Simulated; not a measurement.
# Yb2Cl2O4H4, a composed functional: a self-consistent calculation at fixed positions

Program: an electronic-structure code (development build), plane waves with its own PAW datasets. The cell matches entry 4315698 of the Crystallography Open Database, at 0.986 times its volume per atom.

## Input

Lengths are in Å, energies in eV and positions fractional. Keys for the starting density, mixing and convergence are left out.

```yaml
crystal:
  lattice:
    - [6.14404917, 0.0, 0.0]
    - [0.0, 3.50926431, 0.0]
    - [-1.72808723, 0.0, 6.27678372]
  atoms:
    - { symbol: Yb, position: [0.28036, 0.25, 0.10779] }
    - { symbol: Yb, position: [0.71964, 0.75, 0.89221] }
    - { symbol: Cl, position: [0.2279, 0.75, 0.4242] }
    - { symbol: Cl, position: [0.7721, 0.25, 0.5758] }
    - { symbol: O, position: [0.1049, 0.75, 0.9072] }
    - { symbol: O, position: [0.8951, 0.25, 0.0928] }
    - { symbol: H, position: [0.13, 0.75, 0.7655] }
    - { symbol: H, position: [0.87, 0.25, 0.2345] }
    - { symbol: O, position: [0.5411, 0.75, 0.1587] }
    - { symbol: O, position: [0.4589, 0.25, 0.8413] }
    - { symbol: H, position: [0.6459, 0.75, 0.3005] }
    - { symbol: H, position: [0.3541, 0.25, 0.6995] }
kpoints:
  mp_grid: { grid: [3, 5, 3], shift: [0.0, 0.0, 0.0] }
magnetization:
  spin_polarized: false
scf:
  occupations: { method: fermi_dirac }
  lower_state_search: "off"
hamiltonian:
  pseudopotentials: { kind: paw }
  xc: { exchange: { rpw86: 0.71, pbe: 0.29 }, correlation: pbesol }
basis:
  ecutwfc: 420
```

## Result

- Free energy: -32270.3814 eV per cell, -2689.1985 eV per atom (its zero depends on the PAW datasets)
- Energy extrapolated to zero smearing: -32270.0856 eV per cell
- Valence electrons: 90
- k-points at the start of the run: 15
- Spin: not polarised

Electrons near each atom are the smooth valence density's integral over a sphere (radii in Å: Yb 1.40, Cl 1.28, O 0.95, H 0.66). The spheres may overlap, only waves up to 11 Å⁻¹ are summed, and the values aren't ionic charges.

| Atom | Electrons |
|---|---|
| Yb 1 | 22.05 |
| Yb 2 | 22.05 |
| Cl 3 | 6.25 |
| Cl 4 | 6.25 |
| O 5 | 5.90 |
| O 6 | 5.90 |
| H 7 | 1.03 |
| H 8 | 1.03 |
| O 9 | 5.89 |
| O 10 | 5.89 |
| H 11 | 1.03 |
| H 12 | 1.03 |

Long-wave Fourier components of the smooth valence density, as its integral over the cell times exp(-iG·r), in electrons:

| h k l | d, Å | Re | Im |
|---|---|---|---|
| 0 0 1 | 6.277 | 38.0 | 0.00 |
| 1 0 0 | 5.924 | -8.24 | 0.00 |
| 1 0 -1 | 5.025 | 16.3 | 0.00 |
| 1 0 1 | 3.830 | -24.4 | 0.00 |
| 1 0 -2 | 3.139 | 24.5 | 0.00 |
| 0 0 2 | 3.138 | 9.55 | 0.00 |
| 0 1 1 | 3.063 | -14.7 | 0.00 |
| 0 1 -1 | 3.063 | 14.7 | 0.00 |
| 1 1 0 | 3.019 | -21.9 | 0.00 |
| 1 -1 0 | 3.019 | 21.9 | 0.00 |
| 2 0 -1 | 3.004 | -19.2 | 0.00 |
| 2 0 0 | 2.962 | -26.9 | 0.00 |
| 1 1 -1 | 2.877 | -18.5 | 0.00 |
| 1 -1 -1 | 2.877 | 18.5 | 0.00 |

This state isn't known to be the ground state.
